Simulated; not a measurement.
# Zr2KSe6, r2SCAN: a self-consistent calculation at fixed positions

Program: an electronic-structure code (development build), plane waves with its own PAW datasets. The cell is a known structure type with other elements put in, at an estimated volume. It was generated, and needn't be a real material.

## Input

Lengths are in Å, energies in eV and positions fractional. Keys for the starting density, mixing and convergence are left out.

```yaml
crystal:
  lattice:
    - [0.0, 5.474547, 0.0]
    - [3.997804, 0.0, 0.0]
    - [1.998902, 2.737273, -10.679099]
  atoms:
    - { symbol: Zr, position: [0.32122, 0.82122, 0.35756] }
    - { symbol: Zr, position: [0.67878, 0.17878, 0.64244] }
    - { symbol: K, position: [0.0, 0.0, 0.0] }
    - { symbol: Se, position: [0.22643, 0.22643, 0.54714] }
    - { symbol: Se, position: [0.77357, 0.77357, 0.45286] }
    - { symbol: Se, position: [0.63881, 0.39568, 0.20864] }
    - { symbol: Se, position: [0.15255, 0.39568, 0.20864] }
    - { symbol: Se, position: [0.36119, 0.60432, 0.79136] }
    - { symbol: Se, position: [0.84745, 0.60432, 0.79136] }
kpoints:
  mp_grid: { grid: [4, 5, 2], shift: [0.5, 0.0, 0.0] }
magnetization:
  spin_polarized: false
scf:
  occupations: { method: fermi_dirac }
  lower_state_search: "off"
hamiltonian:
  pseudopotentials: { kind: paw }
  xc: r2scan
basis:
  ecutwfc: 500
```

## Result

- Free energy: -42812.8080 eV per cell, -4756.9787 eV per atom (its zero depends on the PAW datasets)
- Energy extrapolated to zero smearing: -42812.7474 eV per cell
- Valence electrons: 129
- k-points at the start of the run: 20
- Spin: not polarised

Electrons near each atom are the smooth valence density's integral over a sphere (radii in Å: Zr 1.40, K 1.40, Se 1.40). The spheres may overlap, only waves up to 11 Å⁻¹ are summed, and the values aren't ionic charges.

| Atom | Electrons |
|---|---|
| Zr 1 | 9.69 |
| Zr 2 | 9.69 |
| K 3 | 7.85 |
| Se 4 | 15.06 |
| Se 5 | 15.06 |
| Se 6 | 14.99 |
| Se 7 | 14.99 |
| Se 8 | 14.99 |
| Se 9 | 14.99 |

Long-wave Fourier components of the smooth valence density, as its integral over the cell times exp(-iG·r), in electrons:

| h k l | d, Å | Re | Im |
|---|---|---|---|
| 0 0 1 | 10.679 | -19.2 | 0.00 |
| 0 0 2 | 5.340 | -22.1 | 0.00 |
| 1 0 0 | 5.303 | 1.47 | 0.00 |
| 1 0 1 | 5.303 | 1.47 | 0.00 |
| 1 0 2 | 4.340 | 11.7 | 0.00 |
| 1 0 -1 | 4.340 | 11.7 | 0.00 |
| 0 1 0 | 3.930 | -23.6 | 0.00 |
| 0 1 1 | 3.930 | -23.6 | 0.00 |
| 0 0 3 | 3.560 | -30.8 | 0.00 |
| 0 1 2 | 3.486 | 0.53 | 0.00 |
| 0 1 -1 | 3.486 | 0.53 | 0.00 |
| 1 0 3 | 3.368 | 13.0 | 0.00 |
| 1 0 -2 | 3.368 | 13.0 | 0.00 |
| 1 1 1 | 3.229 | 17.7 | 0.00 |

This state isn't known to be the ground state.
